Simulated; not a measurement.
# Cu2ZnCaS4, PBE: a self-consistent calculation at fixed positions

Program: an electronic-structure code (development build), plane waves with its own PAW datasets. The cell is a known structure type with other elements put in, at an estimated volume. It was generated, and needn't be a real material.

## Input

Lengths are in Å, energies in eV and positions fractional. Keys for the starting density, mixing and convergence are left out.

```yaml
crystal:
  lattice:
    - [0.0, 5.45847605, 0.0]
    - [5.45847605, 0.0, 0.0]
    - [2.72923853, 2.72923853, -5.44903411]
  atoms:
    - { symbol: Cu, position: [0.0, 0.0, 0.0], spin: 1, spin_axis: [0.0, 1.0, 0.0] }
    - { symbol: Cu, position: [0.75, 0.25, 0.5], spin: 1, spin_axis: [0.0, 1.0, 0.0] }
    - { symbol: Zn, position: [0.25, 0.75, 0.5] }
    - { symbol: Ca, position: [0.5, 0.5, 0.0] }
    - { symbol: S, position: [0.37161, 0.88441, 0.74358] }
    - { symbol: S, position: [0.11559, 0.11519, 0.25642] }
    - { symbol: S, position: [0.88481, 0.37201, 0.74358] }
    - { symbol: S, position: [0.62799, 0.62839, 0.25642] }
kpoints:
  mp_grid: { grid: [4, 4, 4], shift: [0.0, 0.0, 0.5] }
magnetization:
  noncollinear: true
  spin_orbit: false
scf:
  occupations: { method: fermi_dirac }
hamiltonian:
  pseudopotentials: { kind: paw }
  xc: pbe
basis:
  ecutwfc: 420
```

## Result

The moments were held by a constraint that the input above leaves out: spin_locking {"lock_directions": true}.

- Free energy: -21998.6963 eV per cell, -2749.8370 eV per atom (its zero depends on the PAW datasets)
- Energy extrapolated to zero smearing: -21998.5599 eV per cell
- Valence electrons: 84
- k-points at the start of the run: 12
- Spin: spinor wavefunctions, with every site's spin moment under 0.01 μB

Electrons near each atom are the smooth valence density's integral over a sphere (radii in Å: Cu 1.40, Zn 1.40, Ca 1.40, S 1.32). The spheres may overlap, only waves up to 11 Å⁻¹ are summed, and the values aren't ionic charges.

| Atom | Electrons |
|---|---|
| Cu 1 | 18.58 |
| Cu 2 | 18.59 |
| Zn 3 | 11.49 |
| Ca 4 | 8.98 |
| S 5 | 5.44 |
| S 6 | 5.44 |
| S 7 | 5.44 |
| S 8 | 5.44 |

Long-wave Fourier components of the smooth valence density, as its integral over the cell times exp(-iG·r), in electrons:

| h k l | d, Å | Re | Im |
|---|---|---|---|
| 0 0 1 | 5.449 | -3.25 | 0.00 |
| 0 1 1 | 4.880 | 9.73 | 6.70 |
| 1 0 1 | 4.880 | 9.73 | -6.70 |
| 0 1 0 | 4.880 | 9.73 | -6.70 |
| 1 0 0 | 4.880 | 9.73 | 6.70 |
| 1 1 1 | 3.860 | -2.55 | 0.00 |
| 1 -1 0 | 3.860 | -2.55 | 0.00 |
| 1 1 2 | 3.150 | 44.1 | 11.5 |
| 1 1 0 | 3.150 | 44.1 | -11.5 |
| 1 -1 1 | 3.150 | 44.1 | -11.5 |
| 1 -1 -1 | 3.150 | 44.1 | 11.5 |
| 0 1 2 | 3.024 | 8.47 | -6.13 |
| 0 1 -1 | 3.024 | 8.47 | 6.13 |
| 1 0 2 | 3.024 | 8.47 | 6.13 |
